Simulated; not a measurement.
# MoS2Rb, a composed functional: a self-consistent calculation at fixed positions

Program: an electronic-structure code (development build), plane waves with its own PAW datasets. The cell is a known structure type with other elements put in, then strained and with its atoms displaced. It was generated, and needn't be a real material.

## Input

Lengths are in Å, energies in eV and positions fractional. Keys for the starting density, mixing and convergence are left out.

```yaml
crystal:
  lattice:
    - [1.976621, 3.395302, 0.004016]
    - [-1.989741, 3.402876, 0.017115]
    - [-0.020237, -2.243137, 7.363864]
  atoms:
    - { symbol: Mo, position: [0.492583, 0.494947, 0.500832] }
    - { symbol: S, position: [0.271004, 0.191465, 0.701619] }
    - { symbol: S, position: [0.755448, 0.781958, 0.312623] }
    - { symbol: Rb, position: [0.020102, 0.014771, 0.002819] }
kpoints:
  mp_grid: { grid: [5, 5, 3], shift: [0.5, 0.5, 0.0] }
magnetization:
  spin_polarized: false
scf:
  occupations: { method: gaussian, width: 0.0333 }
  lower_state_search: "off"
hamiltonian:
  pseudopotentials: { kind: paw }
  xc:
    exchange: { pbe: { weight: 1.0, kappa: 0.683, mu: 0.2782 } }
    correlation: pbe
basis:
  ecutwfc: 420
```

## Result

- Free energy: -10112.0685 eV per cell, -2528.0171 eV per atom (its zero depends on the PAW datasets)
- Energy extrapolated to zero smearing: -10112.0646 eV per cell
- Valence electrons: 35
- k-points at the start of the run: 38
- Spin: not polarised

Electrons near each atom are the smooth valence density's integral over a sphere (radii in Å: Mo 1.40, S 1.32, Rb 1.40). The spheres may overlap, only waves up to 11 Å⁻¹ are summed, and the values aren't ionic charges.

| Atom | Electrons |
|---|---|
| Mo 1 | 12.17 |
| S 2 | 5.28 |
| S 3 | 5.29 |
| Rb 4 | 7.50 |

Long-wave Fourier components of the smooth valence density, as its integral over the cell times exp(-iG·r), in electrons:

| h k l | d, Å | Re | Im |
|---|---|---|---|
| 0 0 1 | 7.371 | -8.44 | 0.10 |
| 0 0 2 | 3.685 | 8.78 | 0.21 |
| 0 1 0 | 3.396 | -1.98 | -0.57 |
| 1 0 0 | 3.379 | -4.10 | -0.99 |
| 1 1 -1 | 3.356 | -3.09 | -1.63 |
| 1 0 -1 | 3.270 | 7.31 | 0.15 |
| 0 1 -1 | 3.269 | 6.91 | -0.83 |
| 1 1 0 | 3.255 | 6.88 | -0.34 |
| 0 1 1 | 2.927 | 15.5 | -0.10 |
| 1 0 1 | 2.905 | 16.1 | -0.86 |
| 1 1 -2 | 2.888 | 15.6 | 0.33 |
| 1 0 -2 | 2.709 | -0.34 | -0.71 |
| 1 1 1 | 2.703 | -0.97 | -1.46 |
| 0 1 -2 | 2.700 | -1.56 | -0.19 |

This state isn't known to be the ground state.
